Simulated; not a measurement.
# Pd3Au3Ce3, a composed functional: a self-consistent calculation at fixed positions

Program: an electronic-structure code (development build), plane waves with its own PAW datasets. The cell is a known structure type with other elements put in, at an estimated volume. It was generated, and needn't be a real material.

## Input

Lengths are in Å, energies in eV and positions fractional. Keys for the starting density, mixing and convergence are left out.

```yaml
crystal:
  lattice:
    - [7.466478, 0.0, 0.0]
    - [-3.733239, 6.46616, 0.0]
    - [0.0, 0.0, 3.77419]
  atoms:
    - { symbol: Pd, position: [0.0, 0.0, 0.5] }
    - { symbol: Au, position: [0.245, 0.0, 0.0] }
    - { symbol: Au, position: [0.755, 0.755, 0.0] }
    - { symbol: Au, position: [0.0, 0.245, 0.0] }
    - { symbol: Pd, position: [0.3333, 0.6667, 0.0] }
    - { symbol: Pd, position: [0.6667, 0.3333, 0.0] }
    - { symbol: Ce, position: [0.585, 0.0, 0.5] }
    - { symbol: Ce, position: [0.415, 0.415, 0.5] }
    - { symbol: Ce, position: [0.0, 0.585, 0.5] }
kpoints:
  mp_grid: { grid: [3, 3, 5], shift: [0.0, 0.0, 0.0] }
magnetization:
  spin_polarized: false
scf:
  occupations: { method: fermi_dirac }
  lower_state_search: "off"
hamiltonian:
  pseudopotentials: { kind: paw }
  xc: { exchange: { rpw86: 0.74, rpbe: 0.26 }, correlation: pbe }
basis:
  ecutwfc: 420
```

## Result

- Free energy: -80528.4839 eV per cell, -8947.6093 eV per atom (its zero depends on the PAW datasets)
- Energy extrapolated to zero smearing: -80528.1577 eV per cell
- Valence electrons: 147
- k-points at the start of the run: 12
- Spin: not polarised

Electrons near each atom are the smooth valence density's integral over a sphere (radii in Å: Pd 1.40, Au 1.40, Ce 1.40). The spheres may overlap, only waves up to 11 Å⁻¹ are summed, and the values aren't ionic charges.

| Atom | Electrons |
|---|---|
| Pd 1 | 17.59 |
| Au 2 | 17.98 |
| Au 3 | 17.98 |
| Au 4 | 17.98 |
| Pd 5 | 17.48 |
| Pd 6 | 17.48 |
| Ce 7 | 9.39 |
| Ce 8 | 9.39 |
| Ce 9 | 9.39 |

Long-wave Fourier components of the smooth valence density, as its integral over the cell times exp(-iG·r), in electrons:

| h k l | d, Å | Re | Im |
|---|---|---|---|
| 0 1 0 | 6.466 | 11.2 | 0.00 |
| 1 0 0 | 6.466 | 11.2 | 0.00 |
| 1 -1 0 | 6.466 | 11.2 | 0.00 |
| 0 0 1 | 3.774 | 36.2 | 0.00 |
| 1 1 0 | 3.733 | 19.8 | -14.9 |
| 1 -2 0 | 3.733 | 19.8 | -14.9 |
| 2 -1 0 | 3.733 | 19.8 | 14.9 |
| 0 1 1 | 3.260 | -7.80 | 0.00 |
| 0 1 -1 | 3.260 | -7.80 | 0.00 |
| 1 0 1 | 3.260 | -7.80 | 0.00 |
| 1 0 -1 | 3.260 | -7.80 | 0.00 |
| 1 -1 1 | 3.260 | -7.82 | 0.00 |
| 1 -1 -1 | 3.260 | -7.82 | 0.00 |
| 0 2 0 | 3.233 | -2.32 | 0.00 |

This state isn't known to be the ground state.
